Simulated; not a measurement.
# Cl4Ni, BLYP: a self-consistent calculation at fixed positions

Program: an electronic-structure code (development build), plane waves with its own PAW datasets. The cell is a known structure type with other elements put in, then strained and with its atoms displaced. It was generated, and needn't be a real material.

## Input

Lengths are in Å, energies in eV and positions fractional. Keys for the starting density, mixing and convergence are left out.

```yaml
crystal:
  lattice:
    - [3.663586, 3.827579, 0.088611]
    - [3.93285, -4.084003, -0.179267]
    - [0.040703, -0.114538, -3.422611]
  atoms:
    - { symbol: Cl, position: [0.149417, 0.857924, 0.488813] }
    - { symbol: Cl, position: [0.800468, 0.185474, 0.542102] }
    - { symbol: Ni, position: [0.007807, 0.001424, 0.923066] }
    - { symbol: Cl, position: [0.277715, 0.275646, 0.976449] }
    - { symbol: Cl, position: [0.715044, 0.710389, 0.968496] }
kpoints:
  mp_grid: { grid: [4, 3, 5], shift: [0.0, 0.0, 0.0] }
magnetization:
  spin_polarized: false
scf:
  occupations: { method: tetrahedron }
  lower_state_search: "off"
hamiltonian:
  pseudopotentials: { kind: paw }
  xc: blyp
basis:
  ecutwfc: 420
```

## Result

- Free energy: -10185.9386 eV per cell, -2037.1877 eV per atom (its zero depends on the PAW datasets)
- Valence electrons: 46
- k-points at the start of the run: 31
- Spin: not polarised

Electrons near each atom are the smooth valence density's integral over a sphere (radii in Å: Cl 1.28, Ni 1.38). The spheres may overlap, only waves up to 11 Å⁻¹ are summed, and the values aren't ionic charges.

| Atom | Electrons |
|---|---|
| Cl 1 | 6.49 |
| Cl 2 | 6.34 |
| Ni 3 | 18.89 |
| Cl 4 | 6.23 |
| Cl 5 | 6.16 |

Long-wave Fourier components of the smooth valence density, as its integral over the cell times exp(-iG·r), in electrons:

| h k l | d, Å | Re | Im |
|---|---|---|---|
| 0 1 0 | 5.657 | 19.7 | -1.06 |
| 1 0 0 | 5.292 | 18.9 | 0.01 |
| 1 -1 0 | 3.942 | 19.6 | -2.15 |
| 1 1 0 | 3.791 | 15.0 | -1.25 |
| 0 0 1 | 3.416 | 12.5 | 8.87 |
| 0 1 1 | 3.009 | 8.00 | 6.37 |
| 1 0 -1 | 2.910 | 8.38 | -7.03 |
| 0 1 -1 | 2.846 | 6.28 | -5.94 |
| 1 0 1 | 2.832 | 6.74 | 5.03 |
| 0 2 0 | 2.828 | 4.42 | 0.00 |
| 1 -1 -1 | 2.671 | 20.2 | -6.01 |
| 2 0 0 | 2.646 | 4.19 | -2.46 |
| 1 1 1 | 2.564 | 1.20 | 4.48 |
| 1 -2 0 | 2.536 | 6.42 | -2.56 |

This state isn't known to be the ground state.
